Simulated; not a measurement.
# Ag6Sn2, r2SCAN: a self-consistent calculation at fixed positions

Program: an electronic-structure code (development build), plane waves with its own PAW datasets. The cell is strained, with displaced atoms. It was generated, and needn't be a real material.

## Input

Lengths are in Å, energies in eV and positions fractional. Keys for the starting density, mixing and convergence are left out.

```yaml
crystal:
  lattice:
    - [5.807307, 0.020131, 0.034464]
    - [0.016125, 4.754485, -0.005701]
    - [0.029938, -0.006183, 5.04365]
  atoms:
    - { symbol: Ag, position: [0.048767, 0.24325, 0.647337] }
    - { symbol: Ag, position: [0.535372, 0.165514, 0.638425] }
    - { symbol: Ag, position: [0.490742, 0.76419, 0.337513] }
    - { symbol: Ag, position: [0.990891, 0.801139, 0.309067] }
    - { symbol: Ag, position: [0.26701, 0.731133, 0.854167] }
    - { symbol: Ag, position: [0.722849, 0.138847, 0.161627] }
    - { symbol: Sn, position: [0.267126, 0.268413, 0.159484] }
    - { symbol: Sn, position: [0.798877, 0.799315, 0.797267] }
kpoints:
  mp_grid: { grid: [3, 4, 4], shift: [0.0, 0.0, 0.5] }
magnetization:
  spin_polarized: false
scf:
  occupations: { method: fermi_dirac }
  lower_state_search: "off"
hamiltonian:
  pseudopotentials: { kind: paw }
  xc: r2scan
basis:
  ecutwfc: 500
```

## Result

- Free energy: -57697.2984 eV per cell, -7212.1623 eV per atom (its zero depends on the PAW datasets)
- Energy extrapolated to zero smearing: -57697.2588 eV per cell
- Valence electrons: 142
- k-points at the start of the run: 24
- Spin: not polarised

Electrons near each atom are the smooth valence density's integral over a sphere (radii in Å: Ag 1.40, Sn 1.40). The spheres may overlap, only waves up to 11 Å⁻¹ are summed, and the values aren't ionic charges.

| Atom | Electrons |
|---|---|
| Ag 1 | 18.23 |
| Ag 2 | 18.41 |
| Ag 3 | 18.40 |
| Ag 4 | 18.39 |
| Ag 5 | 18.24 |
| Ag 6 | 18.57 |
| Sn 7 | 12.42 |
| Sn 8 | 12.58 |

Long-wave Fourier components of the smooth valence density, as the integral over the cell of the density times exp(-iG·r), in electrons:

| h k l | d, Å | Re | Im |
|---|---|---|---|
| 1 0 0 | 5.807 | -2.73 | -2.02 |
| 0 0 1 | 5.043 | -6.85 | -3.23 |
| 0 1 0 | 4.754 | 25.7 | 4.53 |
| 1 0 1 | 3.830 | 8.98 | 0.62 |
| 1 0 -1 | 3.785 | -6.59 | -6.69 |
| 1 1 0 | 3.691 | 1.68 | 18.1 |
| 1 -1 0 | 3.666 | -8.99 | 14.4 |
| 0 1 -1 | 3.464 | -11.5 | 9.15 |
| 0 1 1 | 3.455 | 5.14 | -0.15 |
| 1 1 1 | 2.987 | 15.4 | 4.46 |
| 1 -1 1 | 2.979 | -3.72 | -3.86 |
| 1 1 -1 | 2.971 | 2.97 | 14.1 |
| 1 -1 -1 | 2.952 | -4.66 | 7.10 |
| 2 0 0 | 2.903 | 7.84 | -4.84 |

This state isn't known to be the ground state.
